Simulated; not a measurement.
# PtF6Zn, PBEsol: a self-consistent calculation at fixed positions

Program: an electronic-structure code (development build), plane waves with its own PAW datasets. The cell is strained, with displaced atoms. It was generated, and needn't be a real material.

## Input

Lengths are in Å, energies in eV and positions fractional. Keys for the starting density, mixing and convergence are left out.

```yaml
crystal:
  lattice:
    - [2.432993, 4.337448, -0.06743]
    - [-2.476631, 4.362643, -0.021006]
    - [-0.028398, -2.947262, 4.624645]
  atoms:
    - { symbol: Pt, position: [0.999311, 0.002556, 0.008275] }
    - { symbol: F, position: [0.233282, 0.64162, 0.731322] }
    - { symbol: F, position: [0.875542, 0.230795, 0.750101] }
    - { symbol: F, position: [0.649813, 0.862175, 0.747548] }
    - { symbol: F, position: [0.768048, 0.355963, 0.270252] }
    - { symbol: F, position: [0.133903, 0.766975, 0.252222] }
    - { symbol: F, position: [0.35644, 0.137276, 0.255373] }
    - { symbol: Zn, position: [0.501099, 0.511671, 0.510513] }
kpoints:
  mp_grid: { grid: [5, 5, 4], shift: [0.0, 0.0, 0.0] }
magnetization:
  spin_polarized: false
scf:
  occupations: { method: fermi_dirac }
  lower_state_search: "off"
hamiltonian:
  pseudopotentials: { kind: paw }
  xc: pbesol
basis:
  ecutwfc: 420
```

## Result

- Free energy: -20463.6787 eV per cell, -2557.9598 eV per atom (its zero depends on the PAW datasets)
- Energy extrapolated to zero smearing: -20463.6787 eV per cell
- Valence electrons: 72
- k-points at the start of the run: 51
- Spin: not polarised

Electrons near each atom are the smooth valence density's integral over a sphere (radii in Å: Pt 1.40, F 0.96, Zn 1.40). The spheres may overlap, only waves up to 11 Å⁻¹ are summed, and the values aren't ionic charges.

| Atom | Electrons |
|---|---|
| Pt 1 | 18.04 |
| F 2 | 6.73 |
| F 3 | 6.76 |
| F 4 | 6.80 |
| F 5 | 6.75 |
| F 6 | 6.80 |
| F 7 | 6.77 |
| Zn 8 | 12.18 |

Long-wave Fourier components of the smooth valence density, as the integral over the cell of the density times exp(-iG·r), in electrons:

| h k l | d, Å | Re | Im |
|---|---|---|---|
| 0 0 1 | 4.594 | 2.08 | -0.04 |
| 1 1 -1 | 4.172 | 4.75 | 0.81 |
| 0 1 0 | 4.107 | 5.35 | 0.44 |
| 1 0 0 | 4.037 | 5.90 | 0.00 |
| 1 0 -1 | 3.665 | 27.6 | 0.92 |
| 1 1 0 | 3.644 | 27.3 | -0.84 |
| 0 1 -1 | 3.634 | 28.3 | 0.43 |
| 1 1 -2 | 2.728 | 10.8 | 1.27 |
| 0 1 1 | 2.696 | 12.4 | -1.72 |
| 1 0 1 | 2.644 | 11.7 | -0.61 |
| 1 2 -1 | 2.508 | 3.46 | -0.30 |
| 2 1 -1 | 2.485 | 2.74 | 0.36 |
| 1 -1 0 | 2.454 | 3.89 | 0.95 |
| 1 0 -2 | 2.342 | 0.97 | 0.07 |

This state isn't known to be the ground state.
